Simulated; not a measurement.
# Sb2Sc3S8Tl, LDA: a self-consistent calculation at fixed positions

Program: an electronic-structure code (development build), plane waves with its own PAW datasets. The cell is a slab in vacuum. It was generated, and needn't be a real material.

## Input

Lengths are in Å, energies in eV and positions fractional. Keys for the starting density, mixing and convergence are left out.

```yaml
crystal:
  lattice:
    - [7.99916, 0.0, 0.0]
    - [0.207954, 6.30996, 0.0]
    - [0.0, 0.0, 22.82732865]
  atoms:
    - { symbol: Sb, position: [0.212158, 0.407875, 0.62222147] }
    - { symbol: Sb, position: [0.199627, 0.571948, 0.42257713] }
    - { symbol: Sc, position: [0.225183, 0.002574, 0.52950991] }
    - { symbol: Sc, position: [0.4663, 0.966768, 0.37239196] }
    - { symbol: Sc, position: [0.978393, 0.986522, 0.3723607] }
    - { symbol: S, position: [0.190717, 0.820944, 0.625397] }
    - { symbol: S, position: [0.245494, 0.240188, 0.42601298] }
    - { symbol: S, position: [0.428811, 0.25616, 0.5728227] }
    - { symbol: S, position: [0.970911, 0.228583, 0.57733655] }
    - { symbol: S, position: [0.737075, 0.246203, 0.42796778] }
    - { symbol: S, position: [0.700883, 0.789191, 0.6276393] }
    - { symbol: S, position: [0.423884, 0.800011, 0.4747742] }
    - { symbol: S, position: [0.952843, 0.75221, 0.47068924] }
    - { symbol: Tl, position: [0.72421, 0.498511, 0.5150909] }
kpoints:
  mp_grid: { grid: [3, 3, 1], shift: [0.0, 0.0, 0.0] }
magnetization:
  spin_polarized: false
scf:
  occupations: { method: fermi_dirac }
  lower_state_search: "off"
hamiltonian:
  pseudopotentials: { kind: paw }
  xc: lda
efield:
  axis: 3
  dipole_correction: true
basis:
  ecutwfc: 420
```

## Result

- Free energy: -37040.3691 eV per cell, -2645.7407 eV per atom (its zero depends on the PAW datasets)
- Energy extrapolated to zero smearing: -37040.0887 eV per cell
- Valence electrons: 124
- k-points at the start of the run: 5
- Spin: not polarised

Electrons near each atom are the smooth valence density's integral over a sphere (radii in Å: Sb 1.40, Sc 1.40, S 1.32, Tl 1.40). The spheres may overlap, only waves up to 11 Å⁻¹ are summed, and the values aren't ionic charges.

| Atom | Electrons |
|---|---|
| Sb 1 | 13.13 |
| Sb 2 | 13.35 |
| Sc 3 | 9.66 |
| Sc 4 | 9.30 |
| Sc 5 | 9.28 |
| S 6 | 5.12 |
| S 7 | 5.54 |
| S 8 | 5.35 |
| S 9 | 5.16 |
| S 10 | 5.12 |
| S 11 | 4.77 |
| S 12 | 5.32 |
| S 13 | 5.22 |
| Tl 14 | 11.21 |

Long-wave Fourier components of the smooth valence density, as its integral over the cell times exp(-iG·r), in electrons:

| h k l | d, Å | Re | Im |
|---|---|---|---|
| 0 0 1 | 22.827 | -103 | -2.26 |
| 0 0 2 | 11.414 | 53.8 | 4.41 |
| 1 0 0 | 7.995 | 8.05 | -27.1 |
| 0 0 3 | 7.609 | -2.67 | -6.10 |
| 1 0 1 | 7.545 | -2.83 | 22.0 |
| 1 0 -1 | 7.545 | -9.85 | 20.6 |
| 1 0 2 | 6.548 | -1.49 | -7.43 |
| 1 0 -2 | 6.548 | 5.72 | -6.57 |
| 0 1 0 | 6.310 | 0.26 | 0.21 |
| 0 1 1 | 6.082 | 6.60 | -11.9 |
| 0 1 -1 | 6.082 | -2.31 | 12.2 |
| 0 0 4 | 5.707 | -26.4 | 6.42 |
| 0 1 2 | 5.522 | -15.2 | 14.2 |
| 0 1 -2 | 5.522 | 1.03 | -14.9 |

This state isn't known to be the ground state.
